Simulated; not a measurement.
# Cs2FeO6Na, r2SCAN: a self-consistent calculation at fixed positions

Program: an electronic-structure code (development build), plane waves with its own PAW datasets. The cell is a slab in vacuum. It was generated, and needn't be a real material.

## Input

Lengths are in Å, energies in eV and positions fractional. Keys for the starting density, mixing and convergence are left out.

```yaml
crystal:
  lattice:
    - [6.113772, 0.0, 0.0]
    - [-3.073068, 5.684066, 0.0]
    - [0.0, 0.0, 13.562299]
  atoms:
    - { symbol: Cs, position: [0.146444, 0.870502, 0.144711] }
    - { symbol: Cs, position: [0.521549, 0.545691, 0.332947] }
    - { symbol: Fe, position: [0.837777, 0.203649, 0.239738] }
    - { symbol: O, position: [0.540294, 0.049973, 0.326958] }
    - { symbol: O, position: [0.131367, 0.360022, 0.148668] }
    - { symbol: O, position: [0.662911, 0.90391, 0.146124] }
    - { symbol: O, position: [0.987283, 0.504998, 0.327859] }
    - { symbol: O, position: [0.651654, 0.356935, 0.150245] }
    - { symbol: O, position: [0.001433, 0.056445, 0.325319] }
    - { symbol: Na, position: [0.467377, 0.538266, 0.048306] }
kpoints:
  mp_grid: { grid: [4, 3, 1], shift: [0.5, 0.5, 0.0] }
magnetization:
  spin_polarized: false
scf:
  occupations: { method: gaussian, width: 0.0188 }
  lower_state_search: "off"
hamiltonian:
  pseudopotentials: { kind: paw }
  xc: r2scan
basis:
  ecutwfc: 500
```

## Result

- Free energy: -20743.3033 eV per cell, -2074.3303 eV per atom (its zero depends on the PAW datasets)
- Energy extrapolated to zero smearing: -20743.2981 eV per cell
- Valence electrons: 79
- k-points at the start of the run: 6
- Spin: not polarised

Electrons near each atom are the smooth valence density's integral over a sphere (radii in Å: Cs 1.40, Fe 1.40, O 0.95, Na 1.40). The spheres may overlap, only waves up to 11 Å⁻¹ are summed, and the values aren't ionic charges.

| Atom | Electrons |
|---|---|
| Cs 1 | 6.68 |
| Cs 2 | 6.67 |
| Fe 3 | 15.57 |
| O 4 | 5.32 |
| O 5 | 5.41 |
| O 6 | 5.38 |
| O 7 | 5.32 |
| O 8 | 5.37 |
| O 9 | 5.32 |
| Na 10 | 8.23 |

Long-wave Fourier components of the smooth valence density, as its integral over the cell times exp(-iG·r), in electrons:

| h k l | d, Å | Re | Im |
|---|---|---|---|
| 0 0 1 | 13.562 | 12.6 | -62.6 |
| 0 0 2 | 6.781 | -27.9 | -9.95 |
| 0 1 0 | 5.684 | -2.75 | -14.3 |
| 1 -1 0 | 5.391 | -3.55 | 15.3 |
| 1 0 0 | 5.378 | 0.71 | 13.3 |
| 0 1 1 | 5.242 | -20.3 | -1.17 |
| 0 1 -1 | 5.242 | 10.1 | 3.34 |
| 1 -1 1 | 5.010 | 17.7 | 11.1 |
| 1 -1 -1 | 5.010 | -7.62 | -5.15 |
| 1 0 1 | 4.999 | 8.08 | -7.35 |
| 1 0 -1 | 4.999 | -19.5 | 4.13 |
| 0 0 3 | 4.521 | 3.15 | 1.02 |
| 0 1 2 | 4.356 | -10.3 | 17.7 |
| 0 1 -2 | 4.356 | -9.35 | 13.8 |

This state isn't known to be the ground state.
